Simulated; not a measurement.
# CaCd2Sb2, r2SCANh: a self-consistent calculation at fixed positions

Program: an electronic-structure code (development build), plane waves with its own PAW datasets. The cell is a crystal's, with a point defect. It was generated, and needn't be a real material.

## Input

Lengths are in Å, energies in eV and positions fractional. Keys for the starting density, mixing and convergence are left out.

```yaml
crystal:
  lattice:
    - [2.298808, 3.986158, 0.001798]
    - [-2.299376, 3.986486, 0.001785]
    - [2.1e-05, 0.003381, 7.519461]
  atoms:
    - { symbol: Ca, position: [0.287761, 0.341824, 0.630112] }
    - { symbol: Cd, position: [0.65751, 0.676068, 0.385068] }
    - { symbol: Sb, position: [0.337272, 0.289959, 0.22059] }
    - { symbol: Sb, position: [0.634347, 0.688417, 0.758158] }
    - { symbol: Cd, position: [0.007851, 0.964194, 0.998359] }
kpoints:
  mp_grid: { grid: [3, 3, 1], shift: [0, 0, 0] }
magnetization:
  spin_polarized: false
scf:
  occupations: { method: gaussian, width: 0.0706 }
hamiltonian:
  pseudopotentials: { kind: paw }
  xc: r2scanh
basis:
  ecutwfc: 500
```

## Result

The hybrid ran on the mesh above. Its free energy and density were then corrected to a 5×5×3 mesh, by adding the change that an r2SCAN run showed between the two meshes.

- Free energy: -31357.2416 eV per cell, -6271.4483 eV per atom (its zero depends on the PAW datasets)
- Valence electrons: 80
- k-points at the start of the run: 5
- Spin: not polarised

Electrons near each atom are the smooth valence density's integral over a sphere (radii in Å: Ca 1.40, Cd 1.40, Sb 1.40). The spheres may overlap, only waves up to 11 Å⁻¹ are summed, and the values aren't ionic charges.

| Atom | Electrons |
|---|---|
| Ca 1 | 8.62 |
| Cd 2 | 18.79 |
| Sb 3 | 13.20 |
| Sb 4 | 13.36 |
| Cd 5 | 18.52 |

Long-wave Fourier components of the smooth valence density, as its integral over the cell times exp(-iG·r), in electrons:

| h k l | d, Å | Re | Im |
|---|---|---|---|
| 0 0 1 | 7.519 | 1.79 | -5.41 |
| 1 1 0 | 3.986 | -9.62 | -7.88 |
| 0 1 0 | 3.983 | -2.34 | 11.3 |
| 1 0 0 | 3.983 | -7.55 | 4.56 |
| 0 0 2 | 3.760 | -3.66 | 6.19 |
| 1 1 1 | 3.523 | 26.0 | 14.3 |
| 1 1 -1 | 3.521 | 17.3 | 5.58 |
| 0 1 1 | 3.521 | 14.7 | -3.66 |
| 1 0 1 | 3.520 | 17.2 | -4.13 |
| 0 1 -1 | 3.519 | 27.5 | -5.02 |
| 1 0 -1 | 3.519 | 23.9 | -9.92 |
| 1 1 2 | 2.736 | 38.0 | 1.70 |
| 0 1 2 | 2.735 | -2.51 | 2.27 |
| 1 0 2 | 2.735 | 2.58 | -2.93 |

This state isn't known to be the ground state.
